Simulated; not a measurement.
# Mg2Mo2N4, a composed functional: a self-consistent calculation at fixed positions

Program: an electronic-structure code (development build), plane waves with its own PAW datasets. The cell is strained, with displaced atoms. It was generated, and needn't be a real material.

## Input

Lengths are in Å, energies in eV and positions fractional. Keys for the starting density, mixing and convergence are left out.

```yaml
crystal:
  lattice:
    - [2.847135, -0.00631, 0.014276]
    - [-1.429027, 2.48106, 0.005729]
    - [0.051743, 0.053851, 10.424779]
  atoms:
    - { symbol: Mg, position: [0.990863, 0.992482, 0.00768] }
    - { symbol: Mg, position: [0.01013, 0.007269, 0.501226] }
    - { symbol: Mo, position: [0.31902, 0.656836, 0.748497] }
    - { symbol: Mo, position: [0.671668, 0.34577, 0.251253] }
    - { symbol: "N", position: [0.317953, 0.653789, 0.136495] }
    - { symbol: "N", position: [0.691072, 0.331563, 0.639172] }
    - { symbol: "N", position: [0.341433, 0.659516, 0.358336] }
    - { symbol: "N", position: [0.678249, 0.334212, 0.858618] }
kpoints:
  mp_grid: { grid: [7, 7, 2], shift: [0.0, 0.5, 0.5] }
magnetization:
  spin_polarized: false
scf:
  occupations: { method: fermi_dirac }
  lower_state_search: "off"
hamiltonian:
  pseudopotentials: { kind: paw }
  xc:
    exchange: { pbe: { weight: 1.0, kappa: 1.242, mu: 0.2131 } }
    correlation: pbesol
basis:
  ecutwfc: 420
```

## Result

- Free energy: -15329.6018 eV per cell, -1916.2002 eV per atom (its zero depends on the PAW datasets)
- Energy extrapolated to zero smearing: -15329.5958 eV per cell
- Valence electrons: 68
- k-points at the start of the run: 49
- Spin: not polarised

Electrons near each atom are the smooth valence density's integral over a sphere (radii in Å: Mg 1.40, Mo 1.40, N 1.02). The spheres may overlap, only waves up to 11 Å⁻¹ are summed, and the values aren't ionic charges.

| Atom | Electrons |
|---|---|
| Mg 1 | 9.65 |
| Mg 2 | 9.61 |
| Mo 3 | 13.93 |
| Mo 4 | 13.89 |
| N 5 | 5.22 |
| N 6 | 5.25 |
| N 7 | 5.25 |
| N 8 | 5.20 |

Long-wave Fourier components of the smooth valence density, as the integral over the cell of the density times exp(-iG·r), in electrons:

| h k l | d, Å | Re | Im |
|---|---|---|---|
| 0 0 1 | 10.424 | -0.17 | -0.33 |
| 0 0 2 | 5.212 | -8.44 | -1.08 |
| 0 0 3 | 3.475 | 0.49 | -1.06 |
| 0 0 4 | 2.606 | 14.9 | -1.99 |
| 0 1 0 | 2.478 | 0.00 | -0.14 |
| 1 -1 0 | 2.473 | 0.81 | 0.23 |
| 1 0 0 | 2.464 | 2.44 | 0.04 |
| 0 1 1 | 2.416 | -2.55 | 0.71 |
| 1 -1 1 | 2.409 | -3.05 | -1.17 |
| 1 0 1 | 2.405 | 3.01 | 0.89 |
| 0 1 -1 | 2.405 | 2.44 | 0.61 |
| 1 -1 -1 | 2.405 | 3.04 | 1.29 |
| 1 0 -1 | 2.390 | -2.74 | 0.12 |
| 0 1 2 | 2.247 | 19.2 | -0.57 |

This state isn't known to be the ground state.
